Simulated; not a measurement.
# CoBi6C6H3, r2SCAN: a self-consistent calculation at fixed positions

Program: an electronic-structure code (development build), plane waves with its own PAW datasets. The cell is a known structure type with other elements put in, at an estimated volume. It was generated, and needn't be a real material.

## Input

Lengths are in Å, energies in eV and positions fractional. Keys for the starting density, mixing and convergence are left out.

```yaml
crystal:
  lattice:
    - [8.138215, 0.0, 0.0]
    - [-4.069107, 7.047902, 0.0]
    - [0.0, 0.0, 7.25851]
  atoms:
    - { symbol: Co, position: [0.0, 0.0, 0.0] }
    - { symbol: Bi, position: [0.37647, 0.0, 0.32137] }
    - { symbol: Bi, position: [0.0, 0.37647, 0.32137] }
    - { symbol: Bi, position: [0.62353, 0.62353, 0.32137] }
    - { symbol: Bi, position: [0.0, 0.62353, 0.67863] }
    - { symbol: Bi, position: [0.62353, 0.0, 0.67863] }
    - { symbol: Bi, position: [0.37647, 0.37647, 0.67863] }
    - { symbol: C, position: [0.23758, 0.0, 0.19419] }
    - { symbol: C, position: [0.0, 0.23758, 0.19419] }
    - { symbol: C, position: [0.76242, 0.76242, 0.19419] }
    - { symbol: C, position: [0.0, 0.76242, 0.80581] }
    - { symbol: C, position: [0.76242, 0.0, 0.80581] }
    - { symbol: C, position: [0.23758, 0.23758, 0.80581] }
    - { symbol: H, position: [0.5, 0.0, 0.5] }
    - { symbol: H, position: [0.0, 0.5, 0.5] }
    - { symbol: H, position: [0.5, 0.5, 0.5] }
kpoints:
  mp_grid: { grid: [3, 3, 3], shift: [0.0, 0.0, 0.0] }
magnetization:
  spin_polarized: false
scf:
  occupations: { method: fermi_dirac }
  lower_state_search: "off"
hamiltonian:
  pseudopotentials: { kind: paw }
  xc: r2scan
basis:
  ecutwfc: 500
```

## Result

- Free energy: -81065.5674 eV per cell, -5066.5980 eV per atom (its zero depends on the PAW datasets)
- Energy extrapolated to zero smearing: -81065.5641 eV per cell
- Valence electrons: 134
- k-points at the start of the run: 7
- Spin: not polarised

Electrons near each atom are the smooth valence density's integral over a sphere (radii in Å: Co 1.39, Bi 1.40, C 1.06, H 0.66). The spheres may overlap, only waves up to 11 Å⁻¹ are summed, and the values aren't ionic charges.

| Atom | Electrons |
|---|---|
| Co 1 | 15.99 |
| Bi 2 | 14.29 |
| Bi 3 | 14.29 |
| Bi 4 | 14.29 |
| Bi 5 | 14.29 |
| Bi 6 | 14.29 |
| Bi 7 | 14.29 |
| C 8 | 4.84 |
| C 9 | 4.84 |
| C 10 | 4.84 |
| C 11 | 4.84 |
| C 12 | 4.84 |
| C 13 | 4.84 |
| H 14 | 0.84 |
| H 15 | 0.84 |
| H 16 | 0.84 |

Long-wave Fourier components of the smooth valence density, as its integral over the cell times exp(-iG·r), in electrons:

| h k l | d, Å | Re | Im |
|---|---|---|---|
| 0 0 1 | 7.258 | -12.9 | 0.00 |
| 0 1 0 | 7.048 | 12.7 | 0.00 |
| 1 0 0 | 7.048 | 12.7 | 0.00 |
| 1 -1 0 | 7.048 | 12.7 | 0.00 |
| 1 -1 1 | 5.056 | 22.9 | 0.00 |
| 1 -1 -1 | 5.056 | 22.9 | 0.00 |
| 0 1 1 | 5.056 | 22.9 | 0.00 |
| 0 1 -1 | 5.056 | 22.9 | 0.00 |
| 1 0 1 | 5.056 | 22.9 | 0.00 |
| 1 0 -1 | 5.056 | 22.9 | 0.00 |
| 1 1 0 | 4.069 | -20.7 | 0.00 |
| 1 -2 0 | 4.069 | -20.7 | 0.00 |
| 2 -1 0 | 4.069 | -20.7 | 0.00 |
| 0 0 2 | 3.629 | -32.4 | 0.00 |

This state isn't known to be the ground state.
